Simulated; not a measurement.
# O2Rb2Zn, HSE06: a self-consistent calculation at fixed positions

Program: an electronic-structure code (development build), plane waves with its own PAW datasets. The cell is a known structure type with other elements put in, at an estimated volume. It was generated, and needn't be a real material.

## Input

Lengths are in Å, energies in eV and positions fractional. Keys for the starting density, mixing and convergence are left out.

```yaml
crystal:
  lattice:
    - [0.0, 3.952153, 0.0]
    - [3.952153, 0.0, 0.0]
    - [1.976076, 1.976076, -6.789473]
  atoms:
    - { symbol: O, position: [0.138, 0.138, 0.724] }
    - { symbol: O, position: [0.862, 0.862, 0.276] }
    - { symbol: Rb, position: [0.338, 0.338, 0.324] }
    - { symbol: Rb, position: [0.662, 0.662, 0.676] }
    - { symbol: Zn, position: [0.0, 0.0, 0.0] }
kpoints:
  mp_grid: { grid: [3, 3, 2], shift: [0, 0, 0] }
magnetization:
  spin_polarized: false
scf:
  occupations: { method: fermi_dirac, width: 0.044 }
hamiltonian:
  pseudopotentials: { kind: paw }
  xc: hse06
basis:
  ecutwfc: 420
```

## Result

The hybrid ran on the mesh above. Its free energy and density were then corrected to a 5×5×3 mesh, by adding the change that a PBE run showed between the two meshes.

- Free energy: -10993.5781 eV per cell, -2198.7156 eV per atom (its zero depends on the PAW datasets)
- Valence electrons: 42
- k-points at the start of the run: 8
- Spin: not polarised

Electrons near each atom are the smooth valence density's integral over a sphere (radii in Å: O 0.95, Rb 1.40, Zn 1.40). The spheres may overlap, only waves up to 11 Å⁻¹ are summed, and the values aren't ionic charges.

| Atom | Electrons |
|---|---|
| O 1 | 5.60 |
| O 2 | 5.60 |
| Rb 3 | 7.52 |
| Rb 4 | 7.52 |
| Zn 5 | 11.63 |

Long-wave Fourier components of the smooth valence density, as the integral over the cell of the density times exp(-iG·r), in electrons:

| h k l | d, Å | Re | Im |
|---|---|---|---|
| 0 0 1 | 6.790 | 2.20 | 0.00 |
| 0 1 0 | 3.795 | 10.5 | 0.00 |
| 0 1 1 | 3.795 | 10.5 | 0.00 |
| 1 0 0 | 3.795 | 10.5 | 0.00 |
| 1 0 1 | 3.795 | 10.5 | 0.00 |
| 0 0 2 | 3.395 | -6.66 | 0.00 |
| 0 1 2 | 2.977 | 8.83 | 0.00 |
| 0 1 -1 | 2.977 | 8.83 | 0.00 |
| 1 0 2 | 2.977 | 8.83 | 0.00 |
| 1 0 -1 | 2.977 | 8.83 | 0.00 |
| 1 1 1 | 2.795 | 24.3 | 0.00 |
| 1 -1 0 | 2.795 | 24.3 | 0.00 |
| 1 1 0 | 2.584 | 3.42 | 0.00 |
| 1 1 2 | 2.584 | 3.42 | 0.00 |

This state isn't known to be the ground state.
